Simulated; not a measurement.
# La4Se8V4O3, r2SCAN: a self-consistent calculation at fixed positions

Program: an electronic-structure code (development build), plane waves with its own PAW datasets. The cell is a crystal's, with a point defect. It was generated, and needn't be a real material.

## Input

Lengths are in Å, energies in eV and positions fractional. Keys for the starting density, mixing and convergence are left out.

```yaml
crystal:
  lattice:
    - [0.132015, 8.108385, -0.159733]
    - [5.399089, -1.927619, 0.000763]
    - [0.082617, 0.173878, -8.289678]
  atoms:
    - { symbol: La, position: [0.110449, 0.453621, 0.800146] }
    - { symbol: La, position: [0.62937, 0.455289, 0.788745] }
    - { symbol: La, position: [0.377182, 0.533608, 0.197459] }
    - { symbol: La, position: [0.886465, 0.533786, 0.200942] }
    - { symbol: Se, position: [0.480677, 0.903636, 0.789136] }
    - { symbol: Se, position: [0.977623, 0.909299, 0.811395] }
    - { symbol: Se, position: [0.029491, 0.07931, 0.202386] }
    - { symbol: Se, position: [0.509748, 0.080835, 0.200826] }
    - { symbol: Se, position: [0.321939, 0.299139, 0.530938] }
    - { symbol: Se, position: [0.820592, 0.265281, 0.542964] }
    - { symbol: Se, position: [0.174079, 0.715468, 0.466351] }
    - { symbol: Se, position: [0.690093, 0.732677, 0.443841] }
    - { symbol: V, position: [0.236326, 0.973073, 0.015982], spin: 2.0 }
    - { symbol: V, position: [0.73529, 0.973255, 0.007295], spin: 2.0 }
    - { symbol: V, position: [0.994497, 0.993036, 0.492397], spin: 2.0 }
    - { symbol: V, position: [0.51093, 0.024209, 0.499677], spin: 2.0 }
    - { symbol: O, position: [0.331165, 0.329371, 0.950674] }
    - { symbol: O, position: [0.80316, 0.286399, 0.93546] }
    - { symbol: O, position: [0.162734, 0.668436, 0.076469] }
kpoints:
  mp_grid: { grid: [3, 4, 2], shift: [0.0, 0.0, 0.5] }
magnetization:
  spin_polarized: true
scf:
  occupations: { method: fermi_dirac, width: 0.0527 }
hamiltonian:
  pseudopotentials: { kind: paw }
  xc: r2scan
basis:
  ecutwfc: 500
```

## Result

- Free energy: -82286.3269 eV per cell, -4330.8593 eV per atom (its zero depends on the PAW datasets)
- Energy extrapolated to zero smearing: -82286.2961 eV per cell
- Valence electrons: 242
- k-points at the start of the run: 12
- Spin: collinear

Electrons near each atom are the smooth valence density's integral over a sphere (radii in Å: La 1.40, Se 1.40, V 1.40, O 0.95). The spheres may overlap, only waves up to 11 Å⁻¹ are summed, and the values aren't ionic charges. The spin moments are the program's own, from other spheres that don't overlap.

| Atom | Electrons | Spin moment, μB |
|---|---|---|
| La 1 | 8.17 | 0.02 |
| La 2 | 8.23 | 0.06 |
| La 3 | 8.27 | 0.05 |
| La 4 | 8.22 | 0.06 |
| Se 5 | 15.23 | -0.03 |
| Se 6 | 15.24 | -0.02 |
| Se 7 | 15.33 | -0.04 |
| Se 8 | 15.28 | -0.04 |
| Se 9 | 15.22 | -0.04 |
| Se 10 | 15.30 | -0.07 |
| Se 11 | 15.21 | -0.04 |
| Se 12 | 15.23 | -0.06 |
| V 13 | 12.90 | 1.25 |
| V 14 | 12.47 | 1.66 |
| V 15 | 12.25 | 1.95 |
| V 16 | 12.20 | 1.99 |
| O 17 | 5.73 | 0.00 |
| O 18 | 5.79 | 0.03 |
| O 19 | 5.88 | 0.00 |

Long-wave Fourier components of the smooth valence density, as its integral over the cell times exp(-iG·r), in electrons:

| h k l | d, Å | Re | Im |
|---|---|---|---|
| 0 0 1 | 8.284 | -13.1 | -2.37 |
| 1 0 0 | 7.675 | 4.07 | -3.80 |
| 1 0 1 | 5.757 | -2.85 | -7.02 |
| 1 0 -1 | 5.511 | 7.75 | -4.03 |
| 0 1 0 | 5.429 | 45.2 | -1.70 |
| 1 -1 0 | 5.308 | -4.83 | 1.01 |
| 0 1 1 | 4.575 | 8.90 | -3.21 |
| 0 1 -1 | 4.508 | 10.2 | 3.30 |
| 1 -1 1 | 4.499 | -6.53 | -3.79 |
| 1 -1 -1 | 4.440 | -0.56 | 0.34 |
| 0 0 2 | 4.142 | 33.2 | 2.39 |
| 1 1 0 | 3.883 | 3.19 | 11.8 |
| 2 0 0 | 3.837 | 9.06 | 0.19 |
| 2 -1 0 | 3.753 | 12.0 | -6.47 |

This state isn't known to be the ground state.
